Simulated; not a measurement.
# Ba2ScDyO6, PBE: a self-consistent calculation at fixed positions

Program: an electronic-structure code (development build), plane waves with its own PAW datasets. The cell is a known structure type with other elements put in, at an estimated volume. It was generated, and needn't be a real material.

## Input

Lengths are in Å, energies in eV and positions fractional. Keys for the starting density, mixing and convergence are left out.

```yaml
crystal:
  lattice:
    - [0.0, 4.22480777, 4.22480777]
    - [4.22480777, 0.0, 4.22480777]
    - [4.22480777, 4.22480777, 0.0]
  atoms:
    - { symbol: Ba, position: [0.25, 0.25, 0.25] }
    - { symbol: Ba, position: [0.75, 0.75, 0.75] }
    - { symbol: Sc, position: [0.0, 0.0, 0.0] }
    - { symbol: Dy, position: [0.5, 0.5, 0.5] }
    - { symbol: O, position: [0.758, 0.242, 0.242] }
    - { symbol: O, position: [0.242, 0.758, 0.242] }
    - { symbol: O, position: [0.242, 0.758, 0.758] }
    - { symbol: O, position: [0.758, 0.242, 0.758] }
    - { symbol: O, position: [0.242, 0.242, 0.758] }
    - { symbol: O, position: [0.758, 0.758, 0.242] }
kpoints:
  mp_grid: { grid: [4, 4, 4], shift: [0.0, 0.0, 0.0] }
magnetization:
  spin_polarized: true
scf:
  occupations: { method: fermi_dirac, width: 0.1479 }
hamiltonian:
  pseudopotentials: { kind: paw }
  xc: pbe
basis:
  ecutwfc: 420
```

## Result

- Free energy: -28058.5908 eV per cell, -2805.8591 eV per atom (its zero depends on the PAW datasets)
- Energy extrapolated to zero smearing: -28058.3931 eV per cell
- Valence electrons: 87
- k-points at the start of the run: 8
- Spin: collinear
- Total spin moment of the cell: about 6.6 μB

Electrons near each atom are the smooth valence density's integral over a sphere (radii in Å: Ba 1.40, Sc 1.40, Dy 1.40, O 0.95). The spheres may overlap, only waves up to 11 Å⁻¹ are summed, and the values aren't ionic charges. The spin moments are the program's own, from other spheres that don't overlap.

| Atom | Electrons | Spin moment, μB |
|---|---|---|
| Ba 1 | 7.36 | 0.00 |
| Ba 2 | 7.36 | 0.00 |
| Sc 3 | 10.42 | 0.01 |
| Dy 4 | 18.16 | 5.18 |
| O 5 | 5.64 | 0.20 |
| O 6 | 5.64 | 0.20 |
| O 7 | 5.64 | 0.20 |
| O 8 | 5.64 | 0.20 |
| O 9 | 5.64 | 0.20 |
| O 10 | 5.64 | 0.20 |

Long-wave Fourier components of the smooth valence density, as its integral over the cell times exp(-iG·r), in electrons:

| h k l | d, Å | Re | Im |
|---|---|---|---|
| 0 0 1 | 4.878 | -5.95 | 0.00 |
| 0 1 0 | 4.878 | -5.95 | 0.00 |
| 1 0 0 | 4.878 | -5.95 | 0.00 |
| 1 1 1 | 4.878 | -5.95 | 0.00 |
| 0 1 1 | 4.225 | 22.7 | 0.00 |
| 1 0 1 | 4.225 | 22.7 | 0.00 |
| 1 1 0 | 4.225 | 22.7 | 0.00 |
| 0 1 -1 | 2.987 | 16.6 | 0.00 |
| 1 0 -1 | 2.987 | 16.6 | 0.00 |
| 1 1 2 | 2.987 | 16.6 | 0.00 |
| 1 -1 0 | 2.987 | 16.6 | 0.00 |
| 1 2 1 | 2.987 | 16.6 | 0.00 |
| 2 1 1 | 2.987 | 16.6 | 0.00 |
| 0 1 2 | 2.548 | -5.88 | 0.00 |

This state isn't known to be the ground state. An open f shell has many self-consistent states, and a run often ends in a higher one.
